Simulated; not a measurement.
# C2ONH7, a composed functional: a self-consistent calculation at fixed positions

Program: an electronic-structure code (development build), plane waves with its own PAW datasets. The system is an isolated atom, molecule or cluster in a periodic box.

## Input

Lengths are in Å, energies in eV and positions fractional. Keys for the starting density, mixing and convergence are left out.

```yaml
crystal:
  lattice:
    - [10.03449, 0.0, 0.0]
    - [0.0, 10.882424, 0.0]
    - [0.0, 0.0, 9.997062]
  atoms:
    - { symbol: C, position: [0.49256788, 0.39338457, 0.445811678] }
    - { symbol: O, position: [0.530121348, 0.518410747, 0.446962405] }
    - { symbol: C, position: [0.456095214, 0.577724598, 0.552297143] }
    - { symbol: "N", position: [0.552110428, 0.324194008, 0.555734772] }
    - { symbol: H, position: [0.520243462, 0.354736356, 0.352905361] }
    - { symbol: H, position: [0.38421863, 0.389798541, 0.450098363] }
    - { symbol: H, position: [0.482840589, 0.675805992, 0.552238708] }
    - { symbol: H, position: [0.480594384, 0.539010114, 0.647094639] }
    - { symbol: H, position: [0.351589045, 0.570075577, 0.534213011] }
    - { symbol: H, position: [0.648410955, 0.359343202, 0.569036905] }
    - { symbol: H, position: [0.498850825, 0.349811416, 0.645744736] }
kpoints:
  mp_grid: { grid: [1, 1, 1], shift: [0.0, 0.0, 0.0] }
magnetization:
  spin_polarized: false
scf:
  occupations: { method: fermi_dirac }
  lower_state_search: "off"
hamiltonian:
  pseudopotentials: { kind: paw }
  xc: { exchange: { b88: 0.22, pbe: 0.78 }, correlation: vwn5 }
basis:
  ecutwfc: 420
```

## Result

- Free energy: -1594.9584 eV per cell, -144.9962 eV per atom (its zero depends on the PAW datasets)
- Energy extrapolated to zero smearing: -1594.9584 eV per cell
- Valence electrons: 26
- k-points at the start of the run: 1
- Spin: not polarised

Electrons near each atom are the smooth valence density's integral over a sphere (radii in Å: C 1.06, O 0.95, N 1.02, H 0.66). The spheres may overlap, only waves up to 11 Å⁻¹ are summed, and the values aren't ionic charges.

| Atom | Electrons |
|---|---|
| C 1 | 4.94 |
| O 2 | 5.96 |
| C 3 | 4.76 |
| N 4 | 5.38 |
| H 5 | 0.94 |
| H 6 | 0.91 |
| H 7 | 0.88 |
| H 8 | 0.93 |
| H 9 | 0.93 |
| H 10 | 0.92 |
| H 11 | 0.87 |

Long-wave Fourier components of the smooth valence density, as its integral over the cell times exp(-iG·r), in electrons:

| h k l | d, Å | Re | Im |
|---|---|---|---|
| 0 1 0 | 10.882 | -19.0 | -5.60 |
| 1 0 0 | 10.034 | -23.5 | 0.80 |
| 0 0 1 | 9.997 | -22.6 | 0.97 |
| 1 1 0 | 7.377 | 19.5 | 4.98 |
| 1 -1 0 | 7.377 | 14.9 | -5.00 |
| 0 1 1 | 7.362 | 16.6 | 4.81 |
| 0 1 -1 | 7.362 | 16.6 | 4.49 |
| 1 0 1 | 7.082 | 20.4 | -1.36 |
| 1 0 -1 | 7.082 | 20.4 | 0.01 |
| 1 1 1 | 5.936 | -17.3 | -3.37 |
| 1 1 -1 | 5.936 | -16.7 | -4.90 |
| 1 -1 1 | 5.936 | -13.4 | 2.76 |
| 1 -1 -1 | 5.936 | -12.6 | 5.48 |
| 0 2 0 | 5.441 | 5.59 | 3.98 |

This state isn't known to be the ground state.
